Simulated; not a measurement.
# H, B3LYP: a self-consistent calculation at fixed positions

Program: an electronic-structure code (development build), plane waves with its own PAW datasets. The system is an isolated atom, molecule or cluster in a periodic box.

## Input

Lengths are in Å, energies in eV and positions fractional. Keys for the starting density, mixing and convergence are left out.

```yaml
crystal:
  lattice:
    - [10.71351, 0.0, 0.0]
    - [0.0, 10.71351, 0.0]
    - [0.0, 0.0, 10.71351]
  atoms:
    - { symbol: H, position: [0.5, 0.5, 0.5], spin: 1.0 }
kpoints:
  mp_grid: { grid: [1, 1, 1], shift: [0, 0, 0] }
magnetization:
  spin_polarized: true
scf:
  occupations: { method: gaussian, width: 0.188 }
hamiltonian:
  pseudopotentials: { kind: paw }
  xc: b3lyp
basis:
  ecutwfc: 420
```

## Result

- Free energy: -13.6696 eV per cell, -13.6696 eV per atom (its zero depends on the PAW datasets)
- Valence electrons: 1
- k-points at the start of the run: 1
- Spin: collinear
- Total spin moment of the cell: about 1.0 μB

Electrons near each atom are the smooth valence density's integral over a sphere (radii in Å: H 0.66). The spheres may overlap, only waves up to 11 Å⁻¹ are summed, and the values aren't ionic charges. The spin moments are the program's own, from other spheres that don't overlap.

| Atom | Electrons | Spin moment, μB |
|---|---|---|
| H 1 | 0.45 | 1.00 |

Long-wave Fourier components of the smooth valence density, as its integral over the cell times exp(-iG·r), in electrons:

| h k l | d, Å | Re | Im |
|---|---|---|---|
| 0 0 1 | 10.713 | -0.95 | 0.00 |
| 0 1 0 | 10.713 | -0.95 | 0.00 |
| 1 0 0 | 10.713 | -0.95 | 0.00 |
| 0 1 1 | 7.576 | 0.91 | 0.00 |
| 0 1 -1 | 7.576 | 0.91 | 0.00 |
| 1 0 1 | 7.576 | 0.91 | 0.00 |
| 1 0 -1 | 7.576 | 0.91 | 0.00 |
| 1 1 0 | 7.576 | 0.91 | 0.00 |
| 1 -1 0 | 7.576 | 0.91 | 0.00 |
| 1 1 1 | 6.185 | -0.86 | 0.00 |
| 1 1 -1 | 6.185 | -0.86 | 0.00 |
| 1 -1 1 | 6.185 | -0.86 | 0.00 |
| 1 -1 -1 | 6.185 | -0.86 | 0.00 |
| 0 0 2 | 5.357 | 0.82 | 0.00 |

This state isn't known to be the ground state.
